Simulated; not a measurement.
# S6P2Hg2, r2SCAN: a self-consistent calculation at fixed positions

Program: an electronic-structure code (development build), plane waves with its own PAW datasets. The cell is disordered. It was generated, and needn't be a real material.

## Input

Lengths are in Å, energies in eV and positions fractional. Keys for the starting density, mixing and convergence are left out.

```yaml
crystal:
  lattice:
    - [6.221205, 1.527915, 1.174839]
    - [-0.652039, 6.97039, -0.032799]
    - [-0.3586, 0.946619, 5.642119]
  atoms:
    - { symbol: S, position: [0.842978, 0.525045, 0.80709] }
    - { symbol: S, position: [0.641121, 0.51314, 0.398165] }
    - { symbol: S, position: [0.650379, 0.939953, 0.780274] }
    - { symbol: S, position: [0.30137, 0.728954, 0.782593] }
    - { symbol: S, position: [0.202028, 0.475959, 0.451756] }
    - { symbol: S, position: [0.988552, 0.256786, 0.202478] }
    - { symbol: P, position: [0.929015, 0.772571, 0.127982] }
    - { symbol: P, position: [0.046235, 0.100294, 0.691882] }
    - { symbol: Hg, position: [0.455647, 0.311958, 0.995869] }
    - { symbol: Hg, position: [0.341295, 0.880104, 0.246245] }
kpoints:
  mp_grid: { grid: [3, 3, 3], shift: [0.5, 0.5, 0.5] }
magnetization:
  spin_polarized: false
scf:
  occupations: { method: fermi_dirac, width: 0.1037 }
  lower_state_search: "off"
hamiltonian:
  pseudopotentials: { kind: paw }
  xc: r2scan
basis:
  ecutwfc: 500
```

## Result

- Free energy: -34598.5423 eV per cell, -3459.8542 eV per atom (its zero depends on the PAW datasets)
- Energy extrapolated to zero smearing: -34598.4203 eV per cell
- Valence electrons: 86
- k-points at the start of the run: 14
- Spin: not polarised

Electrons near each atom are the smooth valence density's integral over a sphere (radii in Å: S 1.32, P 1.39, Hg 1.40). The spheres may overlap, only waves up to 11 Å⁻¹ are summed, and the values aren't ionic charges.

| Atom | Electrons |
|---|---|
| S 1 | 4.84 |
| S 2 | 4.88 |
| S 3 | 4.88 |
| S 4 | 4.92 |
| S 5 | 4.87 |
| S 6 | 4.86 |
| P 7 | 3.69 |
| P 8 | 3.70 |
| Hg 9 | 18.35 |
| Hg 10 | 18.39 |

Long-wave Fourier components of the smooth valence density, as the integral over the cell of the density times exp(-iG·r), in electrons:

| h k l | d, Å | Re | Im |
|---|---|---|---|
| 0 1 0 | 6.854 | -1.16 | -0.47 |
| 1 0 0 | 6.385 | -18.0 | -16.3 |
| 0 0 1 | 5.601 | 15.4 | -11.0 |
| 1 1 0 | 4.982 | 4.16 | -5.05 |
| 0 1 1 | 4.686 | 5.10 | -18.0 |
| 1 0 1 | 4.527 | -25.7 | 3.51 |
| 1 -1 0 | 4.413 | -5.69 | -10.6 |
| 1 1 1 | 4.191 | -15.2 | 11.5 |
| 0 1 -1 | 4.056 | -5.30 | -4.50 |
| 1 0 -1 | 3.952 | 0.53 | -5.98 |
| 1 -1 -1 | 3.467 | 9.87 | -21.9 |
| 1 -1 1 | 3.466 | 1.67 | -3.65 |
| 0 2 0 | 3.427 | -5.21 | 23.0 |
| 1 1 -1 | 3.382 | 13.5 | 16.1 |

This state isn't known to be the ground state.
